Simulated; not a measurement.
# Dy3Si7Fe2, r2SCAN: a self-consistent calculation at fixed positions

Program: an electronic-structure code (development build), plane waves with its own PAW datasets. The cell is a known structure type with other elements put in, at an estimated volume. It was generated, and needn't be a real material.

## Input

Lengths are in Å, energies in eV and positions fractional. Keys for the starting density, mixing and convergence are left out.

```yaml
crystal:
  lattice:
    - [4.116819, 0.0, 0.0]
    - [2.05841, -12.341763, 0.0]
    - [0.0, 0.0, -4.106049]
  atoms:
    - { symbol: Dy, position: [0.0, 0.0, 0.0] }
    - { symbol: Dy, position: [0.3164, 0.3672, 0.5] }
    - { symbol: Dy, position: [0.6836, 0.6328, 0.5] }
    - { symbol: Si, position: [0.5, 0.0, 0.5] }
    - { symbol: Si, position: [0.2207, 0.5586, 0.0] }
    - { symbol: Si, position: [0.7793, 0.4414, 0.0] }
    - { symbol: Si, position: [0.41286, 0.17428, 0.0] }
    - { symbol: Si, position: [0.58714, 0.82572, 0.0] }
    - { symbol: Si, position: [0.08727, 0.82546, 0.5] }
    - { symbol: Si, position: [0.91273, 0.17454, 0.5] }
    - { symbol: Fe, position: [0.12817, 0.74366, 0.0] }
    - { symbol: Fe, position: [0.87183, 0.25634, 0.0] }
kpoints:
  mp_grid: { grid: [5, 2, 5], shift: [0.0, 0.5, 0.5] }
magnetization:
  spin_polarized: false
scf:
  occupations: { method: fermi_dirac }
hamiltonian:
  pseudopotentials: { kind: paw }
  xc: r2scan
basis:
  ecutwfc: 500
```

## Result

- Free energy: -45291.5411 eV per cell, -3774.2951 eV per atom (its zero depends on the PAW datasets)
- Energy extrapolated to zero smearing: -45291.0975 eV per cell
- Valence electrons: 120
- k-points at the start of the run: 25 (the crystal's symmetry wasn't imposed)
- Spin: not polarised

Electrons near each atom are the smooth valence density's integral over a sphere (radii in Å: Dy 1.40, Si 1.40, Fe 1.40). The spheres may overlap, only waves up to 11 Å⁻¹ are summed, and the values aren't ionic charges.

| Atom | Electrons |
|---|---|
| Dy 1 | 18.05 |
| Dy 2 | 17.83 |
| Dy 3 | 17.83 |
| Si 4 | 3.17 |
| Si 5 | 3.52 |
| Si 6 | 3.52 |
| Si 7 | 3.44 |
| Si 8 | 3.44 |
| Si 9 | 3.46 |
| Si 10 | 3.46 |
| Fe 11 | 16.37 |
| Fe 12 | 16.37 |

Long-wave Fourier components of the smooth valence density, as its integral over the cell times exp(-iG·r), in electrons:

| h k l | d, Å | Re | Im |
|---|---|---|---|
| 0 1 0 | 12.342 | -4.30 | 0.00 |
| 0 2 0 | 6.171 | -14.7 | 0.00 |
| 0 3 0 | 4.114 | 35.1 | 0.00 |
| 0 0 1 | 4.106 | 13.7 | -0.01 |
| 1 1 0 | 4.061 | 20.2 | 0.00 |
| 1 0 0 | 4.061 | 20.2 | 0.00 |
| 0 1 1 | 3.896 | 28.3 | 0.01 |
| 0 1 -1 | 3.896 | 28.3 | -0.01 |
| 1 2 0 | 3.682 | 18.9 | 0.00 |
| 1 -1 0 | 3.682 | 18.9 | 0.00 |
| 0 2 1 | 3.418 | -7.53 | 0.00 |
| 0 2 -1 | 3.418 | -7.53 | 0.00 |
| 1 3 0 | 3.162 | -24.0 | 0.00 |
| 1 -2 0 | 3.162 | -23.9 | 0.00 |

This state isn't known to be the ground state.
